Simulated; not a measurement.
# SmO6Ba2Sb, a composed functional: a self-consistent calculation at fixed positions

Program: an electronic-structure code (development build), plane waves with its own PAW datasets. The cell is a known structure type with other elements put in, at an estimated volume. It was generated, and needn't be a real material.

## Input

Lengths are in Å, energies in eV and positions fractional. Keys for the starting density, mixing and convergence are left out.

```yaml
crystal:
  lattice:
    - [0.0, 4.39454, 4.39454]
    - [4.39454, 0.0, 4.39454]
    - [4.39454, 4.39454, 0.0]
  atoms:
    - { symbol: Sm, position: [0.5, 0.5, 0.5] }
    - { symbol: O, position: [0.75, 0.25, 0.25] }
    - { symbol: O, position: [0.25, 0.75, 0.25] }
    - { symbol: O, position: [0.25, 0.75, 0.75] }
    - { symbol: O, position: [0.75, 0.25, 0.75] }
    - { symbol: O, position: [0.25, 0.25, 0.75] }
    - { symbol: O, position: [0.75, 0.75, 0.25] }
    - { symbol: Ba, position: [0.25, 0.25, 0.25] }
    - { symbol: Ba, position: [0.75, 0.75, 0.75] }
    - { symbol: Sb, position: [0.0, 0.0, 0.0] }
kpoints:
  mp_grid: { grid: [4, 4, 4], shift: [0.0, 0.0, 0.0] }
magnetization:
  spin_polarized: false
scf:
  occupations: { method: tetrahedron }
  lower_state_search: "off"
hamiltonian:
  pseudopotentials: { kind: paw }
  xc: { exchange: { pbe: 0.28, rpbe: 0.72 }, correlation: pbe }
basis:
  ecutwfc: 420
```

## Result

- Free energy: -30072.8785 eV per cell, -3007.2878 eV per atom (its zero depends on the PAW datasets)
- Valence electrons: 87
- k-points at the start of the run: 8
- Spin: not polarised

Electrons near each atom are the smooth valence density's integral over a sphere (radii in Å: Sm 1.40, O 0.95, Ba 1.40, Sb 1.40). The spheres may overlap, only waves up to 11 Å⁻¹ are summed, and the values aren't ionic charges.

| Atom | Electrons |
|---|---|
| Sm 1 | 14.07 |
| O 2 | 5.62 |
| O 3 | 5.62 |
| O 4 | 5.62 |
| O 5 | 5.62 |
| O 6 | 5.62 |
| O 7 | 5.62 |
| Ba 8 | 7.31 |
| Ba 9 | 7.31 |
| Sb 10 | 13.07 |

Long-wave Fourier components of the smooth valence density, as its integral over the cell times exp(-iG·r), in electrons:

| h k l | d, Å | Re | Im |
|---|---|---|---|
| 0 0 1 | 5.074 | -0.53 | 0.00 |
| 0 1 0 | 5.074 | -0.53 | 0.00 |
| 1 0 0 | 5.074 | -0.53 | 0.00 |
| 1 1 1 | 5.074 | -0.53 | 0.00 |
| 0 1 1 | 4.394 | 21.9 | 0.00 |
| 1 0 1 | 4.394 | 21.9 | 0.00 |
| 1 1 0 | 4.394 | 21.9 | 0.00 |
| 1 2 1 | 3.107 | 15.9 | 0.00 |
| 2 1 1 | 3.107 | 15.9 | 0.00 |
| 0 1 -1 | 3.107 | 15.9 | 0.00 |
| 1 0 -1 | 3.107 | 15.9 | 0.00 |
| 1 1 2 | 3.107 | 15.9 | 0.00 |
| 1 -1 0 | 3.107 | 15.9 | 0.00 |
| 0 1 2 | 2.650 | 0.33 | 0.00 |

This state isn't known to be the ground state.
